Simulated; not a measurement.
# SeTm, r2SCAN: a self-consistent calculation at fixed positions

Program: an electronic-structure code (development build), plane waves with its own PAW datasets. The cell is a known structure type with other elements put in, at an estimated volume. It was generated, and needn't be a real material.

## Input

Lengths are in Å, energies in eV and positions fractional. Keys for the starting density, mixing and convergence are left out.

```yaml
crystal:
  lattice:
    - [0.0, 2.88004867, 2.88004867]
    - [2.88004867, 0.0, 2.88004867]
    - [2.88004867, 2.88004867, 0.0]
  atoms:
    - { symbol: Se, position: [0.5, 0.5, 0.5] }
    - { symbol: Tm, position: [0.0, 0.0, 0.0] }
kpoints:
  mp_grid: { grid: [5, 5, 5], shift: [0.0, 0.0, 0.0] }
magnetization:
  spin_polarized: false
scf:
  occupations: { method: fermi_dirac }
  lower_state_search: standard
hamiltonian:
  pseudopotentials: { kind: paw }
  xc: r2scan
basis:
  ecutwfc: 500
```

## Result

- Free energy: -18404.6675 eV per cell, -9202.3338 eV per atom (its zero depends on the PAW datasets)
- Energy extrapolated to zero smearing: -18404.5198 eV per cell
- Valence electrons: 39
- k-points at the start of the run: 63 (the crystal's symmetry wasn't imposed)
- Spin: not polarised

Electrons near each atom are the smooth valence density's integral over a sphere (radii in Å: Se 1.40, Tm 1.40). The spheres may overlap, only waves up to 11 Å⁻¹ are summed, and the values aren't ionic charges.

| Atom | Electrons |
|---|---|
| Se 1 | 15.20 |
| Tm 2 | 20.86 |

Long-wave Fourier components of the smooth valence density, as its integral over the cell times exp(-iG·r), in electrons:

| h k l | d, Å | Re | Im |
|---|---|---|---|
| 0 0 1 | 3.326 | 5.04 | 0.00 |
| 0 1 0 | 3.326 | 5.04 | 0.00 |
| 1 0 0 | 3.326 | 5.04 | 0.00 |
| 1 1 1 | 3.326 | 5.04 | 0.00 |
| 0 1 1 | 2.880 | 26.1 | 0.00 |
| 1 0 1 | 2.880 | 26.1 | 0.00 |
| 1 1 0 | 2.880 | 26.1 | 0.00 |
| 0 1 -1 | 2.037 | 19.8 | 0.00 |
| 1 0 -1 | 2.037 | 19.8 | 0.00 |
| 1 1 2 | 2.037 | 19.8 | 0.00 |
| 1 2 1 | 2.037 | 19.8 | 0.00 |
| 1 -1 0 | 2.037 | 19.8 | 0.00 |
| 2 1 1 | 2.037 | 19.8 | 0.00 |
| 0 1 2 | 1.737 | 3.42 | 0.00 |

This state isn't known to be the ground state.
